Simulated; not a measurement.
# NpN2, PBE: a self-consistent calculation at fixed positions

Program: an electronic-structure code (development build), plane waves with its own PAW datasets. The cell matches entry 4117452 of the Crystallography Open Database, at 1.041 times its volume per atom.

## Input

Lengths are in Å, energies in eV and positions fractional. Keys for the starting density, mixing and convergence are left out.

```yaml
crystal:
  lattice:
    - [0.0, 2.697505, 2.697505]
    - [2.697505, 0.0, 2.697505]
    - [2.697505, 2.697505, 0.0]
  atoms:
    - { symbol: Np, position: [0.0, 0.0, 0.0] }
    - { symbol: "N", position: [0.25, 0.25, 0.25] }
    - { symbol: "N", position: [0.75, 0.75, 0.75] }
kpoints:
  mp_grid: { grid: [6, 6, 6], shift: [0.0, 0.0, 0.0] }
magnetization:
  spin_polarized: false
scf:
  occupations: { method: fermi_dirac }
  lower_state_search: "off"
hamiltonian:
  pseudopotentials: { kind: paw }
  xc: pbe
basis:
  ecutwfc: 420
```

## Result

- Free energy: -15335.2375 eV per cell, -5111.7458 eV per atom (its zero depends on the PAW datasets)
- Energy extrapolated to zero smearing: -15335.1405 eV per cell
- Valence electrons: 25
- k-points at the start of the run: 16
- Spin: not polarised

Electrons near each atom are the smooth valence density's integral over a sphere (radii in Å: Np 1.40, N 1.02). The spheres may overlap, only waves up to 11 Å⁻¹ are summed, and the values aren't ionic charges.

| Atom | Electrons |
|---|---|
| Np 1 | 12.25 |
| N 2 | 4.83 |
| N 3 | 4.83 |

Long-wave Fourier components of the smooth valence density, as the integral over the cell of the density times exp(-iG·r), in electrons:

| h k l | d, Å | Re | Im |
|---|---|---|---|
| 0 0 1 | 3.115 | 6.79 | 0.00 |
| 0 1 0 | 3.115 | 6.79 | 0.00 |
| 1 0 0 | 3.115 | 6.79 | 0.00 |
| 1 1 1 | 3.115 | 6.79 | 0.00 |
| 0 1 1 | 2.697 | -0.81 | 0.00 |
| 1 0 1 | 2.697 | -0.81 | 0.00 |
| 1 1 0 | 2.697 | -0.81 | 0.00 |
| 0 1 -1 | 1.907 | 6.11 | 0.00 |
| 1 0 -1 | 1.907 | 6.11 | 0.00 |
| 1 1 2 | 1.907 | 6.11 | 0.00 |
| 1 2 1 | 1.907 | 6.11 | 0.00 |
| 1 -1 0 | 1.907 | 6.11 | 0.00 |
| 2 1 1 | 1.907 | 6.11 | 0.00 |
| 0 1 2 | 1.627 | 1.20 | 0.00 |

This state isn't known to be the ground state.
